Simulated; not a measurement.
# Cu4BaAs2, PBE with spin-orbit coupling: a self-consistent calculation at fixed positions

Program: an electronic-structure code (development build), plane waves with its own PAW datasets. The cell matches entry 1521018 of the Crystallography Open Database, at 0.984 times its volume per atom.

## Input

Lengths are in Å, energies in eV and positions fractional. Keys for the starting density, mixing and convergence are left out.

```yaml
crystal:
  lattice:
    - [2.105385, 3.646632, 0.0]
    - [-2.105385, 3.646632, 0.0]
    - [0.0, -2.431088, 8.113569]
  atoms:
    - { symbol: Cu, position: [0.1438, 0.1438, 0.4314], spin: 1, spin_axis: [0.0, -0.28702, 0.95792] }
    - { symbol: Cu, position: [0.8562, 0.8562, 0.5686], spin: -1, spin_axis: [0.0, -0.28702, 0.95792] }
    - { symbol: Cu, position: [0.4423, 0.4423, 0.3269], spin: 1, spin_axis: [0.0, -0.28702, 0.95792] }
    - { symbol: Cu, position: [0.5577, 0.5577, 0.6731], spin: -1, spin_axis: [0.0, -0.28702, 0.95792] }
    - { symbol: Ba, position: [0.0, 0.0, 0.0] }
    - { symbol: As, position: [0.2436, 0.2436, 0.7308] }
    - { symbol: As, position: [0.7564, 0.7564, 0.2692] }
kpoints:
  mp_grid: { grid: [5, 5, 3], shift: [0.0, 0.0, 0.5] }
magnetization:
  noncollinear: true
  spin_orbit: true
scf:
  occupations: { method: gaussian, width: 0.0428 }
hamiltonian:
  pseudopotentials: { kind: paw_fr }
  xc: pbe
basis:
  ecutwfc: 420
```

## Result

- Free energy: -42171.2845 eV per cell, -6024.4692 eV per atom (its zero depends on the PAW datasets)
- Energy extrapolated to zero smearing: -42171.2829 eV per cell
- Valence electrons: 116
- k-points at the start of the run: 40
- Spin: spinor wavefunctions, with every site's spin moment under 0.01 μB

Electrons near each atom are the smooth valence density's integral over a sphere (radii in Å: Cu 1.40, Ba 1.40, As 1.40). The spheres may overlap, only waves up to 11 Å⁻¹ are summed, and the values aren't ionic charges.

| Atom | Electrons |
|---|---|
| Cu 1 | 18.71 |
| Cu 2 | 18.71 |
| Cu 3 | 18.71 |
| Cu 4 | 18.71 |
| Ba 5 | 7.39 |
| As 6 | 14.29 |
| As 7 | 14.29 |

Long-wave Fourier components of the smooth valence density, as its integral over the cell times exp(-iG·r), in electrons:

| h k l | d, Å | Re | Im |
|---|---|---|---|
| 0 0 1 | 8.114 | -45.0 | 0.00 |
| 0 0 2 | 4.057 | -15.1 | 0.00 |
| 0 1 0 | 3.606 | -4.42 | 0.00 |
| 1 0 0 | 3.606 | -4.42 | 0.00 |
| 1 1 -1 | 3.606 | -4.43 | 0.00 |
| 0 1 -1 | 3.493 | -1.68 | 0.00 |
| 1 0 -1 | 3.493 | -1.68 | 0.00 |
| 1 1 0 | 3.493 | -1.68 | 0.00 |
| 0 1 1 | 3.128 | 1.28 | 0.00 |
| 1 0 1 | 3.128 | 1.28 | 0.00 |
| 1 1 -2 | 3.128 | 1.27 | 0.00 |
| 1 0 -2 | 2.919 | 8.45 | 0.00 |
| 0 1 -2 | 2.919 | 8.45 | 0.00 |
| 1 1 1 | 2.919 | 8.45 | 0.00 |

This state isn't known to be the ground state.
